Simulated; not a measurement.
# Si, PBE: a self-consistent calculation at fixed positions

Program: an electronic-structure code (development build), plane waves with its own PAW datasets. The system is an isolated atom, molecule or cluster in a periodic box.

## Input

Lengths are in Å, energies in eV and positions fractional. Keys for the starting density, mixing and convergence are left out.

```yaml
crystal:
  lattice:
    - [8.244231, 0.0, 0.0]
    - [0.0, 8.244231, 0.0]
    - [0.0, 0.0, 8.244231]
  atoms:
    - { symbol: Si, position: [0.5, 0.5, 0.5], spin: 2.0 }
kpoints:
  mp_grid: { grid: [1, 1, 1], shift: [0.0, 0.0, 0.0] }
magnetization:
  spin_polarized: true
scf:
  occupations: { method: fermi_dirac, width: 0.037 }
hamiltonian:
  pseudopotentials: { kind: paw }
  xc: pbe
basis:
  ecutwfc: 420
```

## Result

- Free energy: -631.2471 eV per cell, -631.2471 eV per atom (its zero depends on the PAW datasets)
- Energy extrapolated to zero smearing: -631.2118 eV per cell
- Valence electrons: 4
- k-points at the start of the run: 1
- Spin: collinear
- Total spin moment of the cell: about 2.0 μB

Electrons near each atom are the smooth valence density's integral over a sphere (radii in Å: Si 1.40). The spheres may overlap, only waves up to 11 Å⁻¹ are summed, and the values aren't ionic charges. The spin moments are the program's own, from other spheres that don't overlap.

| Atom | Electrons | Spin moment, μB |
|---|---|---|
| Si 1 | 2.57 | 1.99 |

Long-wave Fourier components of the smooth valence density, as its integral over the cell times exp(-iG·r), in electrons:

| h k l | d, Å | Re | Im |
|---|---|---|---|
| 0 0 1 | 8.244 | -3.30 | 0.00 |
| 0 1 0 | 8.244 | -3.30 | 0.00 |
| 1 0 0 | 8.244 | -3.30 | 0.00 |
| 0 1 1 | 5.830 | 2.74 | 0.00 |
| 0 1 -1 | 5.830 | 2.74 | 0.00 |
| 1 0 1 | 5.830 | 2.74 | 0.00 |
| 1 0 -1 | 5.830 | 2.74 | 0.00 |
| 1 1 0 | 5.830 | 2.74 | 0.00 |
| 1 -1 0 | 5.830 | 2.74 | 0.00 |
| 1 1 1 | 4.760 | -2.28 | 0.00 |
| 1 1 -1 | 4.760 | -2.28 | 0.00 |
| 1 -1 1 | 4.760 | -2.28 | 0.00 |
| 1 -1 -1 | 4.760 | -2.28 | 0.00 |
| 0 0 2 | 4.122 | 1.89 | 0.00 |

This state isn't known to be the ground state.
